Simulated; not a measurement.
# SnTl2Ge2S6, a composed functional: a self-consistent calculation at fixed positions

Program: an electronic-structure code (development build), plane waves with its own PAW datasets. The cell is a known structure type with other elements put in, at an estimated volume. It was generated, and needn't be a real material.

## Input

Lengths are in Å, energies in eV and positions fractional. Keys for the starting density, mixing and convergence are left out.

```yaml
crystal:
  lattice:
    - [6.691878, 0.0, 0.0]
    - [-3.345939, 5.795336, 0.0]
    - [0.0, 0.0, 7.176738]
  atoms:
    - { symbol: Sn, position: [0.0, 0.0, 0.0] }
    - { symbol: Tl, position: [0.33333, 0.66667, 0.3823] }
    - { symbol: Tl, position: [0.66667, 0.33333, 0.6177] }
    - { symbol: Ge, position: [0.33333, 0.66667, 0.9266] }
    - { symbol: Ge, position: [0.66667, 0.33333, 0.0734] }
    - { symbol: S, position: [0.2051, 0.3346, 0.7684] }
    - { symbol: S, position: [0.6654, 0.8705, 0.7684] }
    - { symbol: S, position: [0.1295, 0.7949, 0.7684] }
    - { symbol: S, position: [0.7949, 0.6654, 0.2316] }
    - { symbol: S, position: [0.3346, 0.1295, 0.2316] }
    - { symbol: S, position: [0.8705, 0.2051, 0.2316] }
kpoints:
  mp_grid: { grid: [3, 3, 3], shift: [0.0, 0.0, 0.5] }
magnetization:
  spin_polarized: false
scf:
  occupations: { method: fermi_dirac, width: 0.0348 }
  lower_state_search: "off"
hamiltonian:
  pseudopotentials: { kind: paw }
  xc: { exchange: { b88: 0.77, rpw86: 0.23 }, correlation: pbesol }
basis:
  ecutwfc: 420
```

## Result

- Free energy: -43183.5126 eV per cell, -3925.7739 eV per atom (its zero depends on the PAW datasets)
- Energy extrapolated to zero smearing: -43183.4870 eV per cell
- Valence electrons: 104
- k-points at the start of the run: 8
- Spin: not polarised

Electrons near each atom are the smooth valence density's integral over a sphere (radii in Å: Sn 1.40, Tl 1.40, Ge 1.40, S 1.32). The spheres may overlap, only waves up to 11 Å⁻¹ are summed, and the values aren't ionic charges.

| Atom | Electrons |
|---|---|
| Sn 1 | 12.26 |
| Tl 2 | 11.11 |
| Tl 3 | 11.11 |
| Ge 4 | 13.13 |
| Ge 5 | 13.13 |
| S 6 | 5.31 |
| S 7 | 5.31 |
| S 8 | 5.31 |
| S 9 | 5.31 |
| S 10 | 5.31 |
| S 11 | 5.31 |

Long-wave Fourier components of the smooth valence density, as its integral over the cell times exp(-iG·r), in electrons:

| h k l | d, Å | Re | Im |
|---|---|---|---|
| 0 0 1 | 7.177 | 22.2 | 0.00 |
| 0 1 0 | 5.795 | -6.89 | 0.00 |
| 1 0 0 | 5.795 | -6.89 | 0.00 |
| 1 -1 0 | 5.795 | -6.89 | 0.00 |
| 0 1 1 | 4.509 | 3.07 | 0.00 |
| 0 1 -1 | 4.509 | 12.3 | 0.00 |
| 1 0 1 | 4.509 | 12.3 | 0.00 |
| 1 0 -1 | 4.509 | 3.07 | 0.00 |
| 1 -1 1 | 4.509 | 3.07 | 0.00 |
| 1 -1 -1 | 4.509 | 12.3 | 0.00 |
| 0 0 2 | 3.588 | 3.50 | 0.00 |
| 1 1 0 | 3.346 | 37.8 | 0.00 |
| 1 -2 0 | 3.346 | 37.8 | 0.00 |
| 2 -1 0 | 3.346 | 37.8 | 0.00 |

This state isn't known to be the ground state.
